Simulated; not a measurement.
# Cr2S2O4Cl6, PBEsol: a self-consistent calculation at fixed positions

Program: an electronic-structure code (development build), plane waves with its own PAW datasets. The cell is a known structure type with other elements put in, at an estimated volume. It was generated, and needn't be a real material.

## Input

Lengths are in Å, energies in eV and positions fractional. Keys for the starting density, mixing and convergence are left out.

```yaml
crystal:
  lattice:
    - [6.10344206, 0.0, 0.0]
    - [-2.39056085, 6.84512614, 0.0]
    - [-2.2044888, -1.36821435, 7.25946571]
  atoms:
    - { symbol: Cr, position: [0.29391, 0.80173, 0.15625], spin: 3.0 }
    - { symbol: Cr, position: [0.70609, 0.19827, 0.84375], spin: 3.0 }
    - { symbol: S, position: [0.38633, 0.75372, 0.77283] }
    - { symbol: S, position: [0.61367, 0.24628, 0.22717] }
    - { symbol: O, position: [0.382, 0.7677, 0.9637] }
    - { symbol: O, position: [0.618, 0.2323, 0.0363] }
    - { symbol: O, position: [0.5814, 0.9379, 0.7692] }
    - { symbol: O, position: [0.4186, 0.0621, 0.2308] }
    - { symbol: Cl, position: [0.46215, 0.67201, 0.35508] }
    - { symbol: Cl, position: [0.53785, 0.32799, 0.64492] }
    - { symbol: Cl, position: [0.91884, 0.71687, 0.08914] }
    - { symbol: Cl, position: [0.08116, 0.28313, 0.91086] }
    - { symbol: Cl, position: [0.07711, 0.79712, 0.63785] }
    - { symbol: Cl, position: [0.92289, 0.20288, 0.36215] }
kpoints:
  mp_grid: { grid: [4, 3, 3], shift: [0.0, 0.0, 0.0] }
magnetization:
  spin_polarized: true
scf:
  occupations: { method: fermi_dirac }
hamiltonian:
  pseudopotentials: { kind: paw }
  xc: pbesol
basis:
  ecutwfc: 420
```

## Result

- Free energy: -17077.0288 eV per cell, -1219.7878 eV per atom (its zero depends on the PAW datasets)
- Energy extrapolated to zero smearing: -17076.9239 eV per cell
- Valence electrons: 106
- k-points at the start of the run: 19
- Spin: collinear
- Total spin moment of the cell: about 6.0 μB

Electrons near each atom are the smooth valence density's integral over a sphere (radii in Å: Cr 1.40, S 1.32, O 0.95, Cl 1.28). The spheres may overlap, only waves up to 11 Å⁻¹ are summed, and the values aren't ionic charges. The spin moments are the program's own, from other spheres that don't overlap.

| Atom | Electrons | Spin moment, μB |
|---|---|---|
| Cr 1 | 14.85 | 1.92 |
| Cr 2 | 14.85 | 1.92 |
| S 3 | 7.79 | 0.03 |
| S 4 | 7.79 | 0.03 |
| O 5 | 6.03 | 0.01 |
| O 6 | 6.03 | 0.01 |
| O 7 | 6.01 | 0.00 |
| O 8 | 6.01 | 0.00 |
| Cl 9 | 6.29 | 0.04 |
| Cl 10 | 6.29 | 0.04 |
| Cl 11 | 6.30 | 0.04 |
| Cl 12 | 6.30 | 0.04 |
| Cl 13 | 6.29 | 0.04 |
| Cl 14 | 6.29 | 0.04 |

Long-wave Fourier components of the smooth valence density, as its integral over the cell times exp(-iG·r), in electrons:

| h k l | d, Å | Re | Im |
|---|---|---|---|
| 0 0 1 | 7.260 | 22.9 | 0.00 |
| 0 1 0 | 6.727 | 15.1 | 0.00 |
| 0 1 -1 | 5.464 | -3.48 | 0.00 |
| 1 0 0 | 5.441 | -21.8 | 0.00 |
| 1 -1 0 | 5.283 | -40.4 | 0.00 |
| 1 0 -1 | 5.265 | 7.55 | 0.00 |
| 1 -1 -1 | 4.677 | -13.6 | 0.00 |
| 0 1 1 | 4.533 | 14.7 | 0.00 |
| 1 -1 1 | 3.956 | -24.3 | 0.00 |
| 1 0 1 | 3.795 | -17.0 | 0.00 |
| 1 1 -1 | 3.762 | 12.9 | 0.00 |
| 0 0 2 | 3.630 | -14.5 | 0.00 |
| 1 1 0 | 3.629 | 23.3 | 0.00 |
| 1 0 -2 | 3.620 | 26.3 | 0.00 |

This state isn't known to be the ground state.
